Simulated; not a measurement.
# Gd6S6I6, BLYP: a self-consistent calculation at fixed positions

Program: an electronic-structure code (development build), plane waves with its own PAW datasets. The cell is a slab in vacuum. It was generated, and needn't be a real material.

## Input

Lengths are in Å, energies in eV and positions fractional. Keys for the starting density, mixing and convergence are left out.

```yaml
crystal:
  lattice:
    - [11.639431, 0.0, 0.0]
    - [-3.575304, 11.124336, 0.0]
    - [0.0, 0.0, 17.862972]
  atoms:
    - { symbol: Gd, position: [0.392943, 0.228107, 0.045065] }
    - { symbol: Gd, position: [0.603415, 0.437283, 0.251891] }
    - { symbol: Gd, position: [0.911506, 0.690526, 0.073254] }
    - { symbol: Gd, position: [0.071335, 0.837808, 0.225842] }
    - { symbol: Gd, position: [0.958328, 0.314252, 0.140749] }
    - { symbol: Gd, position: [0.133018, 0.529441, 0.317437] }
    - { symbol: S, position: [0.320491, 0.983505, 0.126296] }
    - { symbol: S, position: [0.473731, 0.184479, 0.337679] }
    - { symbol: S, position: [0.682048, 0.863537, 0.057981] }
    - { symbol: S, position: [0.880784, 0.054825, 0.220509] }
    - { symbol: S, position: [0.268675, 0.419507, 0.067216] }
    - { symbol: S, position: [0.441243, 0.582949, 0.215433] }
    - { symbol: I, position: [0.159169, 0.643135, 0.166797] }
    - { symbol: I, position: [0.313569, 0.860443, 0.342019] }
    - { symbol: I, position: [0.643175, 0.172025, 0.144948] }
    - { symbol: I, position: [0.817989, 0.334466, 0.350687] }
    - { symbol: I, position: [0.576719, 0.540412, 0.062977] }
    - { symbol: I, position: [0.731088, 0.710773, 0.236463] }
kpoints:
  mp_grid: { grid: [2, 2, 1], shift: [0.0, 0.0, 0.0] }
magnetization:
  spin_polarized: false
scf:
  occupations: { method: fermi_dirac, width: 0.0372 }
  lower_state_search: "off"
hamiltonian:
  pseudopotentials: { kind: paw }
  xc: blyp
basis:
  ecutwfc: 420
```

## Result

- Free energy: -106709.3057 eV per cell, -5928.2948 eV per atom (its zero depends on the PAW datasets)
- Energy extrapolated to zero smearing: -106709.1539 eV per cell
- Valence electrons: 246
- k-points at the start of the run: 4
- Spin: not polarised

Electrons near each atom are the smooth valence density's integral over a sphere (radii in Å: Gd 1.40, S 1.32, I 1.40). The spheres may overlap, only waves up to 11 Å⁻¹ are summed, and the values aren't ionic charges.

| Atom | Electrons |
|---|---|
| Gd 1 | 15.65 |
| Gd 2 | 15.65 |
| Gd 3 | 15.74 |
| Gd 4 | 15.74 |
| Gd 5 | 15.68 |
| Gd 6 | 15.75 |
| S 7 | 5.00 |
| S 8 | 4.89 |
| S 9 | 4.82 |
| S 10 | 4.93 |
| S 11 | 5.01 |
| S 12 | 4.98 |
| I 13 | 15.13 |
| I 14 | 15.00 |
| I 15 | 15.01 |
| I 16 | 15.02 |
| I 17 | 15.01 |
| I 18 | 15.05 |

Long-wave Fourier components of the smooth valence density, as the integral over the cell of the density times exp(-iG·r), in electrons:

| h k l | d, Å | Re | Im |
|---|---|---|---|
| 0 0 1 | 17.863 | 69.6 | -181 |
| 0 1 0 | 11.124 | -46.2 | 9.07 |
| 1 0 0 | 11.081 | 0.37 | 11.1 |
| 0 1 1 | 9.443 | 0.43 | 31.6 |
| 0 1 -1 | 9.443 | -27.4 | -34.7 |
| 1 -1 0 | 9.424 | -25.9 | -42.4 |
| 1 0 1 | 9.416 | -0.20 | -0.42 |
| 1 0 -1 | 9.416 | -18.8 | 20.1 |
| 0 0 2 | 8.931 | -55.2 | -56.9 |
| 1 -1 1 | 8.335 | 3.52 | 14.6 |
| 1 -1 -1 | 8.335 | 57.6 | -47.2 |
| 0 1 2 | 6.965 | 10.5 | -15.6 |
| 0 1 -2 | 6.965 | 7.66 | -29.5 |
| 1 0 2 | 6.954 | -6.34 | -8.17 |

This state isn't known to be the ground state. Spin polarisation was switched off, and a magnetic state may lie much lower.
